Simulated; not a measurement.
# MnHfSb, a composed functional: a self-consistent calculation at fixed positions

Program: an electronic-structure code (development build), plane waves with its own PAW datasets. The cell is a known structure type with other elements put in, then strained and with its atoms displaced. It was generated, and needn't be a real material.

## Input

Lengths are in Å, energies in eV and positions fractional. Keys for the starting density, mixing and convergence are left out.

```yaml
crystal:
  lattice:
    - [0.052246, 3.129151, 3.122678]
    - [3.360028, -0.123434, 3.298358]
    - [3.20008, 3.144884, 0.036513]
  atoms:
    - { symbol: Mn, position: [0.501532, 0.504482, 0.486834] }
    - { symbol: Hf, position: [0.251684, 0.249065, 0.251442] }
    - { symbol: Sb, position: [0.013729, 0.993351, 0.996679] }
kpoints:
  mp_grid: { grid: [5, 5, 5], shift: [0.5, 0.0, 0.5] }
magnetization:
  spin_polarized: false
scf:
  occupations: { method: cold, width: 0.0406 }
  lower_state_search: "off"
hamiltonian:
  pseudopotentials: { kind: paw }
  xc: { exchange: { rpw86: 0.2, pbe: 0.8 }, correlation: lyp }
basis:
  ecutwfc: 420
```

## Result

- Free energy: -26116.9334 eV per cell, -8705.6445 eV per atom (its zero depends on the PAW datasets)
- Energy extrapolated to zero smearing: -26116.9333 eV per cell
- Valence electrons: 56
- k-points at the start of the run: 63
- Spin: not polarised

Electrons near each atom are the smooth valence density's integral over a sphere (radii in Å: Mn 1.40, Hf 1.40, Sb 1.40). The spheres may overlap, only waves up to 11 Å⁻¹ are summed, and the values aren't ionic charges.

| Atom | Electrons |
|---|---|
| Mn 1 | 14.37 |
| Hf 2 | 24.22 |
| Sb 3 | 13.36 |

Long-wave Fourier components of the smooth valence density, as its integral over the cell times exp(-iG·r), in electrons:

| h k l | d, Å | Re | Im |
|---|---|---|---|
| 0 1 0 | 3.888 | -1.12 | -19.3 |
| 1 1 1 | 3.694 | -1.04 | 18.8 |
| 0 0 1 | 3.642 | -1.48 | -20.2 |
| 1 0 0 | 3.615 | -1.59 | -20.1 |
| 0 1 1 | 3.247 | 2.07 | 1.26 |
| 1 0 1 | 3.195 | 2.03 | 0.54 |
| 1 1 0 | 3.185 | 2.04 | -0.74 |
| 1 2 1 | 2.351 | 30.2 | 0.17 |
| 1 -1 0 | 2.314 | 29.7 | -0.96 |
| 0 1 -1 | 2.305 | 29.6 | -0.60 |
| 1 1 2 | 2.243 | 28.7 | 0.74 |
| 2 1 1 | 2.210 | 28.3 | -0.76 |
| 1 0 -1 | 2.204 | 28.2 | -1.48 |
| 0 2 1 | 2.014 | -1.72 | 12.6 |

This state isn't known to be the ground state.
